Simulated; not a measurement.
# OCCl4, r2SCAN: a self-consistent calculation at fixed positions

Program: an electronic-structure code (development build), plane waves with its own PAW datasets. The system is an isolated atom, molecule or cluster in a periodic box.

## Input

Lengths are in Å, energies in eV and positions fractional. Keys for the starting density, mixing and convergence are left out.

```yaml
crystal:
  lattice:
    - [12.588544, 0.0, 0.0]
    - [0.0, 10.900837, 0.0]
    - [0.0, 0.0, 11.10143]
  atoms:
    - { symbol: O, position: [0.463815153, 0.607886804, 0.38169747] }
    - { symbol: C, position: [0.535206309, 0.542123155, 0.467287336] }
    - { symbol: Cl, position: [0.336606675, 0.562668258, 0.426674093] }
    - { symbol: Cl, position: [0.663393325, 0.611278685, 0.422097978] }
    - { symbol: Cl, position: [0.522632612, 0.568818265, 0.61830253] }
    - { symbol: Cl, position: [0.54277013, 0.388721315, 0.424041184] }
kpoints:
  mp_grid: { grid: [1, 1, 1], shift: [0.0, 0.0, 0.0] }
magnetization:
  spin_polarized: false
scf:
  occupations: { method: fermi_dirac, width: 0.0513 }
  lower_state_search: "off"
hamiltonian:
  pseudopotentials: { kind: paw }
  xc: r2scan
basis:
  ecutwfc: 500
```

## Result

- Free energy: -5152.4622 eV per cell, -858.7437 eV per atom (its zero depends on the PAW datasets)
- Energy extrapolated to zero smearing: -5152.4622 eV per cell
- Valence electrons: 38
- k-points at the start of the run: 1
- Spin: not polarised

Electrons near each atom are the smooth valence density's integral over a sphere (radii in Å: O 0.95, C 1.06, Cl 1.28). The spheres may overlap, only waves up to 11 Å⁻¹ are summed, and the values aren't ionic charges.

| Atom | Electrons |
|---|---|
| O 1 | 5.68 |
| C 2 | 4.31 |
| Cl 3 | 6.28 |
| Cl 4 | 6.28 |
| Cl 5 | 6.41 |
| Cl 6 | 6.38 |

Long-wave Fourier components of the smooth valence density, as the integral over the cell of the density times exp(-iG·r), in electrons:

| h k l | d, Å | Re | Im |
|---|---|---|---|
| 1 0 0 | 12.588 | -29.5 | 2.27 |
| 0 0 1 | 11.101 | -30.6 | -9.41 |
| 0 1 0 | 10.901 | -30.4 | 9.98 |
| 1 0 1 | 8.326 | 23.1 | 4.18 |
| 1 0 -1 | 8.326 | 23.9 | -8.09 |
| 1 1 0 | 8.241 | 23.6 | -7.57 |
| 1 -1 0 | 8.241 | 23.8 | 5.47 |
| 0 1 1 | 7.778 | 26.5 | -0.69 |
| 0 1 -1 | 7.778 | 22.5 | -14.6 |
| 1 1 1 | 6.617 | -18.7 | 0.79 |
| 1 1 -1 | 6.617 | -18.8 | 10.6 |
| 1 -1 1 | 6.617 | -17.7 | -7.68 |
| 1 -1 -1 | 6.617 | -20.4 | 0.00 |
| 2 0 0 | 6.294 | 13.2 | -3.69 |

This state isn't known to be the ground state.
